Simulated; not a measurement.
# C8Ca4, PBE: a self-consistent calculation at fixed positions

Program: an electronic-structure code (development build), plane waves with its own PAW datasets. The cell matches entry 1540818 of the Crystallography Open Database, at 1.000 times its volume per atom.

## Input

Lengths are in Å, energies in eV and positions fractional. Keys for the starting density, mixing and convergence are left out.

```yaml
crystal:
  lattice:
    - [4.22033, 5.91999, 0.0]
    - [4.19967, -5.91999, 0.0]
    - [0.17186, 0.23337, -3.92933]
  atoms:
    - { symbol: C, position: [0.313, 0.061, 0.808] }
    - { symbol: C, position: [0.687, 0.939, 0.192] }
    - { symbol: Ca, position: [0.516, 0.234, 0.283] }
    - { symbol: Ca, position: [0.484, 0.766, 0.717] }
    - { symbol: Ca, position: [0.984, 0.766, 0.217] }
    - { symbol: Ca, position: [0.016, 0.234, 0.783] }
    - { symbol: C, position: [0.19, 0.942, 0.683] }
    - { symbol: C, position: [0.81, 0.058, 0.317] }
    - { symbol: C, position: [0.75, 0.43, 0.683] }
    - { symbol: C, position: [0.25, 0.57, 0.317] }
    - { symbol: C, position: [0.75, 0.57, 0.808] }
    - { symbol: C, position: [0.25, 0.43, 0.192] }
kpoints:
  mp_grid: { grid: [3, 3, 5], shift: [0.0, 0.5, 0.0] }
magnetization:
  spin_polarized: false
scf:
  occupations: { method: fermi_dirac }
  lower_state_search: "off"
hamiltonian:
  pseudopotentials: { kind: paw }
  xc: pbe
basis:
  ecutwfc: 420
```

## Result

- Free energy: -9270.6958 eV per cell, -772.5580 eV per atom (its zero depends on the PAW datasets)
- Energy extrapolated to zero smearing: -9270.6958 eV per cell
- Valence electrons: 72
- k-points at the start of the run: 23
- Spin: not polarised

Electrons near each atom are the smooth valence density's integral over a sphere (radii in Å: C 1.06, Ca 1.40). The spheres may overlap, only waves up to 11 Å⁻¹ are summed, and the values aren't ionic charges.

| Atom | Electrons |
|---|---|
| C 1 | 4.54 |
| C 2 | 4.54 |
| Ca 3 | 8.43 |
| Ca 4 | 8.43 |
| Ca 5 | 8.42 |
| Ca 6 | 8.42 |
| C 7 | 4.53 |
| C 8 | 4.53 |
| C 9 | 4.59 |
| C 10 | 4.59 |
| C 11 | 4.59 |
| C 12 | 4.59 |

Long-wave Fourier components of the smooth valence density, as its integral over the cell times exp(-iG·r), in electrons:

| h k l | d, Å | Re | Im |
|---|---|---|---|
| 0 1 0 | 6.856 | 3.80 | 0.00 |
| 1 0 0 | 6.851 | -0.14 | 0.00 |
| 1 1 0 | 4.206 | -0.17 | 0.00 |
| 0 0 1 | 3.929 | -0.65 | 0.00 |
| 1 -2 0 | 3.569 | 0.11 | 0.00 |
| 2 -1 0 | 3.567 | 7.49 | 0.00 |
| 1 0 1 | 3.516 | 4.90 | 0.00 |
| 0 2 0 | 3.428 | -9.77 | 0.00 |
| 2 0 0 | 3.425 | 5.46 | 0.00 |
| 0 1 1 | 3.411 | 0.05 | 0.00 |
| 0 1 -1 | 3.408 | -0.10 | 0.00 |
| 1 -1 1 | 3.365 | -1.34 | 0.00 |
| 1 0 -1 | 3.310 | 1.64 | 0.00 |
| 1 -1 -1 | 3.186 | 7.20 | 0.00 |

This state isn't known to be the ground state.
